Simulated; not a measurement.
# V2O2Cl2, PBE +U: a self-consistent calculation at fixed positions

Program: an electronic-structure code (development build), plane waves with its own PAW datasets. The cell is a slab in vacuum. It was generated, and needn't be a real material.

## Input

Lengths are in Å, energies in eV and positions fractional. Keys for the starting density, mixing and convergence are left out.

```yaml
crystal:
  lattice:
    - [7.745542, 0.0, 0.0]
    - [-0.060316, -3.524883, 0.0]
    - [0.0, 0.0, 18.9177969]
  atoms:
    - { symbol: V, position: [0.078257, 0.514605, 0.44931236] }
    - { symbol: V, position: [0.942926, 0.007855, 0.54665255] }
    - { symbol: O, position: [0.946222, 0.008672, 0.45260905] }
    - { symbol: O, position: [0.065289, 0.492829, 0.5452158] }
    - { symbol: Cl, position: [0.317213, 0.992024, 0.45060979] }
    - { symbol: Cl, position: [0.71455, 0.473864, 0.55068764] }
kpoints:
  mp_grid: { grid: [3, 5, 1], shift: [0.0, 0.5, 0.0] }
magnetization:
  spin_polarized: true
scf:
  occupations: { method: fermi_dirac, width: 0.0345 }
hamiltonian:
  pseudopotentials: { kind: paw }
  xc: pbe
  hubbard:
    projectors: all-electron-ortho-atomic
    sites: [{ species: V, l: d, u_eff: 6.9 }]
efield:
  axis: 3
  dipole_correction: true
  amplitude: -0.273
basis:
  ecutwfc: 420
```

## Result

- Free energy: -9114.1294 eV per cell, -1519.0216 eV per atom (its zero depends on the PAW datasets)
- Energy extrapolated to zero smearing: -9114.1294 eV per cell
- Valence electrons: 52
- k-points at the start of the run: 8
- Spin: collinear
- Total spin moment of the cell: about 4.0 μB

Electrons near each atom are the smooth valence density's integral over a sphere (radii in Å: V 1.40, O 0.95, Cl 1.28). The spheres may overlap, only waves up to 11 Å⁻¹ are summed, and the values aren't ionic charges. The spin moments are the program's own, from other spheres that don't overlap.

| Atom | Electrons | Spin moment, μB |
|---|---|---|
| V 1 | 12.39 | 1.50 |
| V 2 | 12.66 | 1.44 |
| O 3 | 5.79 | -0.07 |
| O 4 | 5.80 | -0.07 |
| Cl 5 | 6.22 | -0.03 |
| Cl 6 | 6.25 | -0.03 |

Long-wave Fourier components of the smooth valence density, as its integral over the cell times exp(-iG·r), in electrons:

| h k l | d, Å | Re | Im |
|---|---|---|---|
| 0 0 1 | 18.918 | -48.9 | -0.28 |
| 0 0 2 | 9.459 | 40.5 | 0.49 |
| 1 0 0 | 7.744 | 27.9 | -1.38 |
| 1 0 1 | 7.167 | -31.8 | 1.50 |
| 1 0 -1 | 7.167 | -21.2 | 1.11 |
| 0 0 3 | 6.306 | -28.4 | -0.54 |
| 1 0 2 | 5.992 | 32.0 | -1.47 |
| 1 0 -2 | 5.992 | 12.9 | -0.69 |
| 1 0 3 | 4.890 | -28.4 | 1.34 |
| 1 0 -3 | 4.890 | -4.26 | 0.15 |
| 0 0 4 | 4.729 | 14.8 | 0.41 |
| 1 0 4 | 4.036 | 21.8 | -1.15 |
| 1 0 -4 | 4.036 | -3.48 | 0.48 |
| 2 0 0 | 3.872 | 12.4 | -0.68 |

This state isn't known to be the ground state.
